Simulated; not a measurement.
# ZrSi2, a composed functional: a self-consistent calculation at fixed positions

Program: an electronic-structure code (development build), plane waves with its own PAW datasets. The cell is a known structure type with other elements put in, then strained and with its atoms displaced. It was generated, and needn't be a real material.

## Input

Lengths are in Å, energies in eV and positions fractional. Keys for the starting density, mixing and convergence are left out.

```yaml
crystal:
  lattice:
    - [1.906182, 3.286839, -0.000951]
    - [-1.892564, 3.278977, 0.004045]
    - [-0.005569, 0.001991, 4.224426]
  atoms:
    - { symbol: Zr, position: [0.023126, 0.968418, 0.98277] }
    - { symbol: Si, position: [0.327494, 0.38709, 0.526825] }
    - { symbol: Si, position: [0.665915, 0.691171, 0.512135] }
kpoints:
  mp_grid: { grid: [6, 6, 4], shift: [0.5, 0.0, 0.0] }
magnetization:
  spin_polarized: false
scf:
  occupations: { method: fermi_dirac }
  lower_state_search: "off"
hamiltonian:
  pseudopotentials: { kind: paw }
  xc:
    exchange: { pbe: { weight: 1.0, kappa: 0.565, mu: 0.2323 } }
    correlation: { pbe: { weight: 1.0, beta: 0.041 } }
basis:
  ecutwfc: 420
```

## Result

- Free energy: -5471.9580 eV per cell, -1823.9860 eV per atom (its zero depends on the PAW datasets)
- Energy extrapolated to zero smearing: -5471.9313 eV per cell
- Valence electrons: 20
- k-points at the start of the run: 72
- Spin: not polarised

Electrons near each atom are the smooth valence density's integral over a sphere (radii in Å: Zr 1.40, Si 1.40). The spheres may overlap, only waves up to 11 Å⁻¹ are summed, and the values aren't ionic charges.

| Atom | Electrons |
|---|---|
| Zr 1 | 9.99 |
| Si 2 | 4.03 |
| Si 3 | 4.00 |

Long-wave Fourier components of the smooth valence density, as its integral over the cell times exp(-iG·r), in electrons:

| h k l | d, Å | Re | Im |
|---|---|---|---|
| 0 0 1 | 4.224 | 3.77 | 1.44 |
| 1 0 0 | 3.294 | 5.08 | -1.00 |
| 1 1 0 | 3.283 | 5.34 | 0.66 |
| 0 1 0 | 3.282 | 4.77 | 1.75 |
| 1 0 -1 | 2.600 | 5.31 | -1.17 |
| 1 0 1 | 2.595 | 5.58 | -0.23 |
| 0 1 1 | 2.595 | 5.42 | 1.19 |
| 1 1 1 | 2.593 | 5.27 | 0.65 |
| 1 1 -1 | 2.591 | 5.48 | -0.36 |
| 0 1 -1 | 2.588 | 5.59 | 0.33 |
| 0 0 2 | 2.112 | 3.71 | 0.63 |
| 2 1 0 | 1.900 | 2.71 | -0.24 |
| 1 -1 0 | 1.899 | 2.57 | -0.96 |
| 1 2 0 | 1.893 | 2.59 | 0.74 |

This state isn't known to be the ground state.
